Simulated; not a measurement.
# OH2, PBE: a self-consistent calculation at fixed positions

Program: an electronic-structure code (development build), plane waves with its own PAW datasets. The system is an isolated atom, molecule or cluster in a periodic box.

## Input

Lengths are in Å, energies in eV and positions fractional. Keys for the starting density, mixing and convergence are left out.

```yaml
crystal:
  lattice:
    - [10.36218, 0.0, 0.0]
    - [0.0, 10.53101, 0.0]
    - [0.0, 0.0, 9.879025]
  atoms:
    - { symbol: O, position: [0.513592047, 0.523912588, 0.474015276] }
    - { symbol: H, position: [0.451913441, 0.555331477, 0.525984724] }
    - { symbol: H, position: [0.548086559, 0.444668523, 0.514359511] }
kpoints:
  mp_grid: { grid: [1, 1, 1], shift: [0.0, 0.0, 0.0] }
magnetization:
  spin_polarized: false
scf:
  occupations: { method: fixed }
  lower_state_search: "off"
hamiltonian:
  pseudopotentials: { kind: paw }
  xc: pbe
basis:
  ecutwfc: 420
```

## Result

- Free energy: -598.9811 eV per cell, -199.6604 eV per atom (its zero depends on the PAW datasets)
- Valence electrons: 8
- k-points at the start of the run: 1
- Spin: not polarised

Electrons near each atom are the smooth valence density's integral over a sphere (radii in Å: O 0.95, H 0.66). The spheres may overlap, only waves up to 11 Å⁻¹ are summed, and the values aren't ionic charges.

| Atom | Electrons |
|---|---|
| O 1 | 6.02 |
| H 2 | 1.30 |
| H 3 | 0.99 |

Long-wave Fourier components of the smooth valence density, as its integral over the cell times exp(-iG·r), in electrons:

| h k l | d, Å | Re | Im |
|---|---|---|---|
| 0 1 0 | 10.531 | -7.61 | 0.96 |
| 1 0 0 | 10.362 | -7.65 | 0.55 |
| 0 0 1 | 9.879 | -7.61 | -0.88 |
| 1 1 0 | 7.386 | 7.29 | -1.45 |
| 1 -1 0 | 7.386 | 7.28 | 0.40 |
| 0 1 1 | 7.205 | 7.36 | -0.06 |
| 0 1 -1 | 7.205 | 7.10 | -1.76 |
| 1 0 1 | 7.150 | 7.36 | 0.33 |
| 1 0 -1 | 7.150 | 7.20 | -1.38 |
| 1 1 1 | 5.916 | -7.14 | 0.58 |
| 1 1 -1 | 5.916 | -6.73 | 2.18 |
| 1 -1 1 | 5.916 | -6.88 | -1.23 |
| 1 -1 -1 | 5.916 | -6.97 | 0.47 |
| 0 2 0 | 5.266 | 6.54 | -1.73 |

This state isn't known to be the ground state.
